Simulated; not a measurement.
# Ag2Sr2Se4, HSE06: a self-consistent calculation at fixed positions

Program: an electronic-structure code (development build), plane waves with its own PAW datasets. The cell is a known structure type with other elements put in, at an estimated volume. It was generated, and needn't be a real material.

## Input

Lengths are in Å, energies in eV and positions fractional. Keys for the starting density, mixing and convergence are left out.

```yaml
crystal:
  lattice:
    - [0.0, 6.350832, 0.0]
    - [6.350832, 0.0, 0.0]
    - [3.175416, 3.175416, -5.784116]
  atoms:
    - { symbol: Ag, position: [0.0, 0.0, 0.0] }
    - { symbol: Ag, position: [0.75, 0.25, 0.5] }
    - { symbol: Sr, position: [0.5, 0.5, 0.0] }
    - { symbol: Sr, position: [0.25, 0.75, 0.5] }
    - { symbol: Se, position: [0.375, 0.395, 0.75] }
    - { symbol: Se, position: [0.605, 0.125, 0.25] }
    - { symbol: Se, position: [0.875, 0.855, 0.75] }
    - { symbol: Se, position: [0.145, 0.625, 0.25] }
kpoints:
  mp_grid: { grid: [2, 2, 2], shift: [0, 0, 0] }
magnetization:
  spin_polarized: false
scf:
  occupations: { method: fermi_dirac }
hamiltonian:
  pseudopotentials: { kind: paw }
  xc: hse06
basis:
  ecutwfc: 420
```

## Result

The hybrid ran on the mesh above. Its free energy and density were then corrected to a 3×3×3 mesh, by adding the change that a PBE run showed between the two meshes.

- Free energy: -44165.4337 eV per cell, -5520.6792 eV per atom (its zero depends on the PAW datasets)
- Valence electrons: 122
- k-points at the start of the run: 4
- Spin: not polarised

Electrons near each atom are the smooth valence density's integral over a sphere (radii in Å: Ag 1.40, Sr 1.40, Se 1.40). The spheres may overlap, only waves up to 11 Å⁻¹ are summed, and the values aren't ionic charges.

| Atom | Electrons |
|---|---|
| Ag 1 | 17.88 |
| Ag 2 | 17.88 |
| Sr 3 | 8.43 |
| Sr 4 | 8.43 |
| Se 5 | 15.14 |
| Se 6 | 15.14 |
| Se 7 | 15.14 |
| Se 8 | 15.14 |

Long-wave Fourier components of the smooth valence density, as its integral over the cell times exp(-iG·r), in electrons:

| h k l | d, Å | Re | Im |
|---|---|---|---|
| 0 1 0 | 5.567 | 6.52 | -6.52 |
| 1 0 0 | 5.567 | 6.52 | 6.52 |
| 0 1 1 | 5.567 | 6.52 | 6.52 |
| 1 0 1 | 5.567 | 6.52 | -6.52 |
| 1 1 0 | 3.547 | 39.1 | 48.0 |
| 1 1 2 | 3.547 | 39.1 | -48.0 |
| 1 -1 1 | 3.547 | 39.1 | 48.0 |
| 1 -1 -1 | 3.547 | 39.1 | -48.0 |
| 0 1 -1 | 3.296 | 10.2 | 10.2 |
| 1 0 -1 | 3.296 | 10.2 | -10.2 |
| 0 1 2 | 3.296 | 10.2 | -10.2 |
| 1 0 2 | 3.296 | 10.2 | 10.2 |
| 0 2 1 | 3.175 | -8.18 | 0.00 |
| 2 0 1 | 3.175 | -8.18 | 0.00 |

This state isn't known to be the ground state.
